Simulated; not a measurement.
# ThRh2, PBE: a self-consistent calculation at fixed positions

Program: an electronic-structure code (development build), plane waves with its own PAW datasets. The cell is a known structure type with other elements put in, then strained and with its atoms displaced. It was generated, and needn't be a real material.

## Input

Lengths are in Å, energies in eV and positions fractional. Keys for the starting density, mixing and convergence are left out.

```yaml
crystal:
  lattice:
    - [2.238685, 3.996471, 0.102094]
    - [-2.336649, 4.05303, 0.089108]
    - [0.00932, 0.07923, 3.321263]
  atoms:
    - { symbol: Th, position: [0.022932, 0.002256, 0.09766] }
    - { symbol: Rh, position: [0.331255, 0.353012, 0.503995] }
    - { symbol: Rh, position: [0.642726, 0.693335, 0.495587] }
kpoints:
  mp_grid: { grid: [5, 5, 5], shift: [0.0, 0.5, 0.0] }
magnetization:
  spin_polarized: false
scf:
  occupations: { method: gaussian, width: 0.028 }
  lower_state_search: "off"
hamiltonian:
  pseudopotentials: { kind: paw }
  xc: pbe
basis:
  ecutwfc: 420
```

## Result

- Free energy: -26040.7090 eV per cell, -8680.2363 eV per atom (its zero depends on the PAW datasets)
- Energy extrapolated to zero smearing: -26040.7085 eV per cell
- Valence electrons: 46
- k-points at the start of the run: 63
- Spin: not polarised

Electrons near each atom are the smooth valence density's integral over a sphere (radii in Å: Th 1.40, Rh 1.40). The spheres may overlap, only waves up to 11 Å⁻¹ are summed, and the values aren't ionic charges.

| Atom | Electrons |
|---|---|
| Th 1 | 8.66 |
| Rh 2 | 16.30 |
| Rh 3 | 16.33 |

Long-wave Fourier components of the smooth valence density, as its integral over the cell times exp(-iG·r), in electrons:

| h k l | d, Å | Re | Im |
|---|---|---|---|
| 1 1 0 | 4.020 | -5.90 | -0.21 |
| 0 1 0 | 4.019 | -6.29 | 1.75 |
| 1 0 0 | 3.934 | -8.49 | -2.07 |
| 0 0 1 | 3.318 | -19.3 | -2.77 |
| 1 1 1 | 2.621 | 10.2 | -2.45 |
| 0 1 1 | 2.582 | 11.4 | -2.92 |
| 1 0 1 | 2.574 | 12.6 | -0.92 |
| 0 1 -1 | 2.536 | 10.3 | 0.22 |
| 1 1 -1 | 2.501 | 10.8 | 0.53 |
| 1 0 -1 | 2.501 | 11.7 | 1.88 |
| 1 2 0 | 2.338 | 18.2 | -3.81 |
| 2 1 0 | 2.288 | 17.8 | -0.24 |
| 1 -1 0 | 2.287 | 17.4 | 3.40 |
| 2 2 0 | 2.010 | -6.74 | 0.65 |

This state isn't known to be the ground state.
